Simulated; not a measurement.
# SO2Yb2, a composed functional: a self-consistent calculation at fixed positions

Program: an electronic-structure code (development build), plane waves with its own PAW datasets. The cell is a known structure type with other elements put in, at an estimated volume. It was generated, and needn't be a real material.

## Input

Lengths are in Å, energies in eV and positions fractional. Keys for the starting density, mixing and convergence are left out.

```yaml
crystal:
  lattice:
    - [1.847802, 3.200485, 0.0]
    - [-1.847802, 3.200485, 0.0]
    - [0.0, 0.0, 6.580552]
  atoms:
    - { symbol: S, position: [0.0, 0.0, 0.0] }
    - { symbol: O, position: [0.3333, 0.3334, 0.62] }
    - { symbol: O, position: [0.6667, 0.6666, 0.38] }
    - { symbol: Yb, position: [0.3333, 0.3334, 0.29], spin: -1.0 }
    - { symbol: Yb, position: [0.6667, 0.6666, 0.71], spin: 1.0 }
kpoints:
  mp_grid: { grid: [6, 6, 3], shift: [0, 0, 0] }
magnetization:
  spin_polarized: true
scf:
  occupations: { method: fermi_dirac, width: 0.083 }
hamiltonian:
  pseudopotentials: { kind: paw }
  xc:
    exchange: hjs_pbesol
    correlation: pbesol
    exx: { coeff: 0.349, omega: 0.298 }
basis:
  ecutwfc: 420
```

## Result

- Free energy: -29466.1511 eV per cell, -5893.2302 eV per atom (its zero depends on the PAW datasets)
- Energy extrapolated to zero smearing: -29466.1511 eV per cell
- Valence electrons: 66
- k-points at the start of the run: 34
- Spin: collinear
- Total spin moment of the cell: about 0.0 μB

Electrons near each atom are the smooth valence density's integral over a sphere (radii in Å: S 1.32, O 0.95, Yb 1.40). The spheres may overlap, only waves up to 11 Å⁻¹ are summed, and the values aren't ionic charges. The spin moments are the program's own, from other spheres that don't overlap.

| Atom | Electrons | Spin moment, μB |
|---|---|---|
| S 1 | 5.47 | 0.00 |
| O 2 | 5.82 | 0.00 |
| O 3 | 5.82 | 0.00 |
| Yb 4 | 22.06 | -0.99 |
| Yb 5 | 22.06 | 0.99 |

Long-wave Fourier components of the smooth valence density, as its integral over the cell times exp(-iG·r), in electrons:

| h k l | d, Å | Re | Im |
|---|---|---|---|
| 0 0 1 | 6.581 | -13.9 | 0.00 |
| 0 0 2 | 3.290 | -26.2 | 0.00 |
| 0 1 0 | 3.200 | -18.8 | 0.00 |
| 1 0 0 | 3.200 | -18.7 | 0.00 |
| 1 1 0 | 3.200 | -18.7 | 0.00 |
| 0 1 1 | 2.878 | -11.5 | 0.00 |
| 0 1 -1 | 2.878 | 31.0 | 0.00 |
| 1 0 1 | 2.878 | -11.5 | 0.00 |
| 1 0 -1 | 2.878 | 31.0 | 0.00 |
| 1 1 1 | 2.878 | 31.0 | 0.00 |
| 1 1 -1 | 2.878 | -11.5 | 0.00 |
| 0 1 2 | 2.294 | 17.8 | 0.00 |
| 0 1 -2 | 2.294 | 8.00 | 0.00 |
| 1 0 2 | 2.294 | 17.8 | 0.00 |

This state isn't known to be the ground state.
